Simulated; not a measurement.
# Ba2O2, PBE: a self-consistent calculation at fixed positions

Program: an electronic-structure code (development build), plane waves with its own PAW datasets. The cell is a slab in vacuum. It was generated, and needn't be a real material.

## Input

Lengths are in Å, energies in eV and positions fractional. Keys for the starting density, mixing and convergence are left out.

```yaml
crystal:
  lattice:
    - [3.901686, 0.0, 0.0]
    - [-0.193711, 5.30881, 0.0]
    - [0.0, 0.0, 18.60175057]
  atoms:
    - { symbol: Ba, position: [0.175328, 0.228447, 0.44824037] }
    - { symbol: Ba, position: [0.726579, 0.786494, 0.55175963] }
    - { symbol: O, position: [0.29798, 0.787397, 0.45534499] }
    - { symbol: O, position: [0.757445, 0.286281, 0.55089632] }
kpoints:
  mp_grid: { grid: [5, 4, 1], shift: [0.0, 0.5, 0.0] }
magnetization:
  spin_polarized: false
scf:
  occupations: { method: fermi_dirac }
hamiltonian:
  pseudopotentials: { kind: paw }
  xc: pbe
basis:
  ecutwfc: 420
```

## Result

- Free energy: -13037.1474 eV per cell, -3259.2868 eV per atom (its zero depends on the PAW datasets)
- Energy extrapolated to zero smearing: -13037.1473 eV per cell
- Valence electrons: 32
- k-points at the start of the run: 10
- Spin: not polarised

Electrons near each atom are the smooth valence density's integral over a sphere (radii in Å: Ba 1.40, O 0.95). The spheres may overlap, only waves up to 11 Å⁻¹ are summed, and the values aren't ionic charges.

| Atom | Electrons |
|---|---|
| Ba 1 | 7.45 |
| Ba 2 | 7.44 |
| O 3 | 5.57 |
| O 4 | 5.53 |

Long-wave Fourier components of the smooth valence density, as its integral over the cell times exp(-iG·r), in electrons:

| h k l | d, Å | Re | Im |
|---|---|---|---|
| 0 0 1 | 18.602 | -29.8 | 0.25 |
| 0 0 2 | 9.301 | 23.9 | -0.41 |
| 0 0 3 | 6.201 | -15.8 | 0.44 |
| 0 1 0 | 5.309 | 2.43 | -0.16 |
| 0 1 1 | 5.105 | -2.82 | -0.54 |
| 0 1 -1 | 5.105 | -1.71 | 0.69 |
| 0 0 4 | 4.650 | 7.30 | -0.32 |
| 0 1 2 | 4.611 | 2.55 | 1.29 |
| 0 1 -2 | 4.611 | 1.09 | -1.01 |
| 0 1 3 | 4.033 | -1.52 | -1.97 |
| 0 1 -3 | 4.033 | -0.92 | 1.11 |
| 1 0 0 | 3.899 | 0.23 | 0.74 |
| 1 0 1 | 3.816 | -6.29 | -1.05 |
| 1 0 -1 | 3.816 | 5.94 | -0.21 |

This state isn't known to be the ground state.
